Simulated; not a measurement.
# Sr6Ga2N6, r2SCAN: a self-consistent calculation at fixed positions

Program: an electronic-structure code (development build), plane waves with its own PAW datasets. The cell is strained, with displaced atoms. It was generated, and needn't be a real material.

## Input

Lengths are in Å, energies in eV and positions fractional. Keys for the starting density, mixing and convergence are left out.

```yaml
crystal:
  lattice:
    - [7.668045, 0.124255, 0.048088]
    - [-3.726414, 6.35234, 0.073972]
    - [0.034303, 0.080735, 5.424936]
  atoms:
    - { symbol: Sr, position: [0.354135, 0.293706, 0.302889] }
    - { symbol: Sr, position: [0.078401, 0.369158, 0.756856] }
    - { symbol: Sr, position: [0.735189, 0.111347, 0.264333] }
    - { symbol: Sr, position: [0.660852, 0.715787, 0.7652] }
    - { symbol: Sr, position: [0.933643, 0.65798, 0.229608] }
    - { symbol: Sr, position: [0.282696, 0.906224, 0.774715] }
    - { symbol: Ga, position: [0.342996, 0.679143, 0.231408] }
    - { symbol: Ga, position: [0.608296, 0.303774, 0.730071] }
    - { symbol: "N", position: [0.077282, 0.382391, 0.269236] }
    - { symbol: "N", position: [0.713957, 0.117376, 0.701222] }
    - { symbol: "N", position: [0.615986, 0.681683, 0.252517] }
    - { symbol: "N", position: [0.89853, 0.611701, 0.743316] }
    - { symbol: "N", position: [0.288388, 0.887333, 0.237302] }
    - { symbol: "N", position: [0.381384, 0.253956, 0.755507] }
kpoints:
  mp_grid: { grid: [3, 3, 4], shift: [0.5, 0.5, 0.0] }
magnetization:
  spin_polarized: false
scf:
  occupations: { method: fermi_dirac }
  lower_state_search: "off"
hamiltonian:
  pseudopotentials: { kind: paw }
  xc: r2scan
basis:
  ecutwfc: 500
```

## Result

- Free energy: -31227.6462 eV per cell, -2230.5462 eV per atom (its zero depends on the PAW datasets)
- Energy extrapolated to zero smearing: -31227.6452 eV per cell
- Valence electrons: 116
- k-points at the start of the run: 19
- Spin: not polarised

Electrons near each atom are the smooth valence density's integral over a sphere (radii in Å: Sr 1.40, Ga 1.40, N 1.02). The spheres may overlap, only waves up to 11 Å⁻¹ are summed, and the values aren't ionic charges.

| Atom | Electrons |
|---|---|
| Sr 1 | 8.18 |
| Sr 2 | 8.11 |
| Sr 3 | 8.18 |
| Sr 4 | 8.20 |
| Sr 5 | 8.18 |
| Sr 6 | 8.25 |
| Ga 7 | 12.75 |
| Ga 8 | 13.43 |
| N 9 | 4.74 |
| N 10 | 4.80 |
| N 11 | 4.70 |
| N 12 | 4.71 |
| N 13 | 4.89 |
| N 14 | 5.12 |

Long-wave Fourier components of the smooth valence density, as the integral over the cell of the density times exp(-iG·r), in electrons:

| h k l | d, Å | Re | Im |
|---|---|---|---|
| 1 0 0 | 6.675 | -14.0 | -1.76 |
| 1 -1 0 | 6.486 | -12.7 | -3.16 |
| 0 1 0 | 6.410 | -12.1 | -0.84 |
| 0 0 1 | 5.423 | -1.80 | 0.19 |
| 1 0 1 | 4.263 | -12.9 | -5.80 |
| 0 1 1 | 4.202 | 17.7 | 9.70 |
| 1 -1 -1 | 4.171 | -20.2 | -1.07 |
| 1 0 -1 | 4.157 | 16.1 | 0.41 |
| 1 -1 1 | 4.150 | 18.2 | 1.49 |
| 0 1 -1 | 4.080 | -17.8 | 5.20 |
| 2 -1 0 | 3.832 | -4.68 | 7.68 |
| 1 1 0 | 3.785 | -3.03 | 3.43 |
| 1 -2 0 | 3.682 | -6.92 | -2.09 |
| 2 0 0 | 3.338 | -11.8 | 1.09 |

This state isn't known to be the ground state.
